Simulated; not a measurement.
# Ag4Na2, a composed functional: a self-consistent calculation at fixed positions

Program: an electronic-structure code (development build), plane waves with its own PAW datasets. The cell is a known structure type with other elements put in, at an estimated volume, with no exact symmetry. It was generated, and needn't be a real material.

## Input

Lengths are in Å, energies in eV and positions fractional. Keys for the starting density, mixing and convergence are left out.

```yaml
crystal:
  lattice:
    - [0.00981011, 4.02475197, 4.11519924]
    - [3.99250973, 0.01967435, 4.105334]
    - [4.02951367, 4.05189166, -0.01732959]
  atoms:
    - { symbol: Ag, position: [0.634711, 0.61987, 0.641803] }
    - { symbol: Ag, position: [0.121851, 0.635423, 0.631639] }
    - { symbol: Ag, position: [0.604082, 0.648354, 0.100516] }
    - { symbol: Ag, position: [0.644237, 0.056238, 0.67374] }
    - { symbol: Na, position: [0.983667, 0.030296, 0.954232] }
    - { symbol: Na, position: [0.226762, 0.271262, 0.237358] }
kpoints:
  mp_grid: { grid: [4, 4, 4], shift: [0.0, 0.0, 0.0] }
magnetization:
  spin_polarized: false
scf:
  occupations: { method: fermi_dirac }
  lower_state_search: "off"
hamiltonian:
  pseudopotentials: { kind: paw }
  xc: { exchange: r2scan, correlation: pbe }
basis:
  ecutwfc: 500
```

## Result

- Free energy: -33390.7716 eV per cell, -5565.1286 eV per atom (its zero depends on the PAW datasets)
- Energy extrapolated to zero smearing: -33390.7346 eV per cell
- Valence electrons: 94
- k-points at the start of the run: 36
- Spin: not polarised

Electrons near each atom are the smooth valence density's integral over a sphere (radii in Å: Ag 1.40, Na 1.40). The spheres may overlap, only waves up to 11 Å⁻¹ are summed, and the values aren't ionic charges.

| Atom | Electrons |
|---|---|
| Ag 1 | 18.10 |
| Ag 2 | 18.09 |
| Ag 3 | 18.16 |
| Ag 4 | 18.21 |
| Na 5 | 8.26 |
| Na 6 | 8.23 |

Long-wave Fourier components of the smooth valence density, as its integral over the cell times exp(-iG·r), in electrons:

| h k l | d, Å | Re | Im |
|---|---|---|---|
| 0 0 1 | 4.708 | -7.31 | 23.4 |
| 1 1 1 | 4.682 | -13.5 | -15.4 |
| 1 0 0 | 4.666 | -12.8 | 16.3 |
| 0 1 0 | 4.651 | -10.1 | 21.0 |
| 1 1 0 | 4.119 | -4.62 | -1.47 |
| 1 0 1 | 4.028 | -13.0 | 2.10 |
| 0 1 1 | 4.006 | -4.69 | 1.11 |
| 0 1 -1 | 2.882 | 15.8 | -7.60 |
| 1 0 -1 | 2.881 | 12.7 | 1.56 |
| 2 1 1 | 2.877 | 12.3 | 8.53 |
| 1 2 1 | 2.862 | 14.1 | -6.08 |
| 1 1 2 | 2.857 | 12.4 | -1.64 |
| 1 -1 0 | 2.824 | 13.8 | 11.2 |
| 1 1 -1 | 2.481 | 21.5 | -19.5 |

This state isn't known to be the ground state.
